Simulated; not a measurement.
# SrNiO6, PBEsol with spin-orbit coupling: a self-consistent calculation at fixed positions

Program: an electronic-structure code (development build), plane waves with its own PAW datasets. The cell is a known structure type with other elements put in, then strained and with its atoms displaced. It was generated, and needn't be a real material.

## Input

Lengths are in Å, energies in eV and positions fractional. Keys for the starting density, mixing and convergence are left out.

```yaml
crystal:
  lattice:
    - [3.261797, 1.873516, 2.043487]
    - [-3.32542, 1.893005, 2.126976]
    - [-0.014933, -3.757488, 2.076916]
  atoms:
    - { symbol: Sr, position: [0.470162, 0.500519, 0.536119] }
    - { symbol: Ni, position: [0.022228, 0.979337, 0.010958], spin: 2, spin_axis: [-0.00348, -0.8752, 0.48376] }
    - { symbol: O, position: [0.294415, 0.902985, 0.269761] }
    - { symbol: O, position: [0.31312, 0.316743, 0.907576] }
    - { symbol: O, position: [0.941586, 0.26709, 0.269876] }
    - { symbol: O, position: [0.717358, 0.062511, 0.68585] }
    - { symbol: O, position: [0.093533, 0.750338, 0.708413] }
    - { symbol: O, position: [0.729565, 0.735432, 0.080786] }
kpoints:
  mp_grid: { grid: [4, 4, 4], shift: [0.5, 0.0, 0.5] }
magnetization:
  noncollinear: true
  spin_orbit: true
scf:
  occupations: { method: gaussian, width: 0.0304 }
hamiltonian:
  pseudopotentials: { kind: paw_fr }
  xc: pbesol
basis:
  ecutwfc: 420
```

## Result

- Free energy: -12647.5480 eV per cell, -1580.9435 eV per atom (its zero depends on the PAW datasets)
- Energy extrapolated to zero smearing: -12647.5469 eV per cell
- Valence electrons: 64
- k-points at the start of the run: 64
- Spin: spinor wavefunctions
- Total spin moment of the cell: about (-0.4, 5.5, 2.5) μB

Electrons near each atom are the smooth valence density's integral over a sphere (radii in Å: Sr 1.40, Ni 1.38, O 0.95). The spheres may overlap, only waves up to 11 Å⁻¹ are summed, and the values aren't ionic charges. The spin moments are the program's own, under a smooth weight round each atom that overlaps its neighbours', so an atom can show some of a neighbour's spin and they needn't add up to the total.

| Atom | Electrons | Spin moment (x, y, z), μB |
|---|---|---|
| Sr 1 | 8.55 | -0.01, 0.09, 0.04 |
| Ni 2 | 21.74 | -0.06, 0.91, 0.41 |
| O 3 | 5.61 | -0.05, 0.80, 0.37 |
| O 4 | 5.47 | -0.05, 0.84, 0.39 |
| O 5 | 5.52 | -0.07, 0.87, 0.39 |
| O 6 | 5.39 | -0.07, 0.96, 0.42 |
| O 7 | 5.61 | -0.05, 0.83, 0.38 |
| O 8 | 5.59 | -0.06, 0.79, 0.35 |

Long-wave Fourier components of the smooth valence density, as its integral over the cell times exp(-iG·r), in electrons:

| h k l | d, Å | Re | Im |
|---|---|---|---|
| 0 1 0 | 4.261 | 14.3 | 3.39 |
| 0 0 1 | 4.180 | 12.8 | 0.24 |
| 1 0 0 | 4.157 | 12.5 | -3.87 |
| 1 -1 0 | 3.293 | 16.9 | -1.26 |
| 0 1 -1 | 3.274 | 14.8 | 4.25 |
| 1 0 -1 | 3.257 | 15.3 | 1.62 |
| 0 1 1 | 2.760 | 13.1 | -0.15 |
| 1 1 0 | 2.735 | 15.4 | 2.32 |
| 1 0 1 | 2.713 | 14.0 | -3.81 |
| 1 -1 -1 | 2.603 | 16.0 | -5.31 |
| 1 1 -1 | 2.573 | 18.0 | -1.43 |
| 1 -1 1 | 2.571 | 17.6 | -3.38 |
| 0 2 0 | 2.130 | 4.84 | 6.05 |
| 0 0 2 | 2.090 | 4.82 | -4.64 |

This state isn't known to be the ground state.
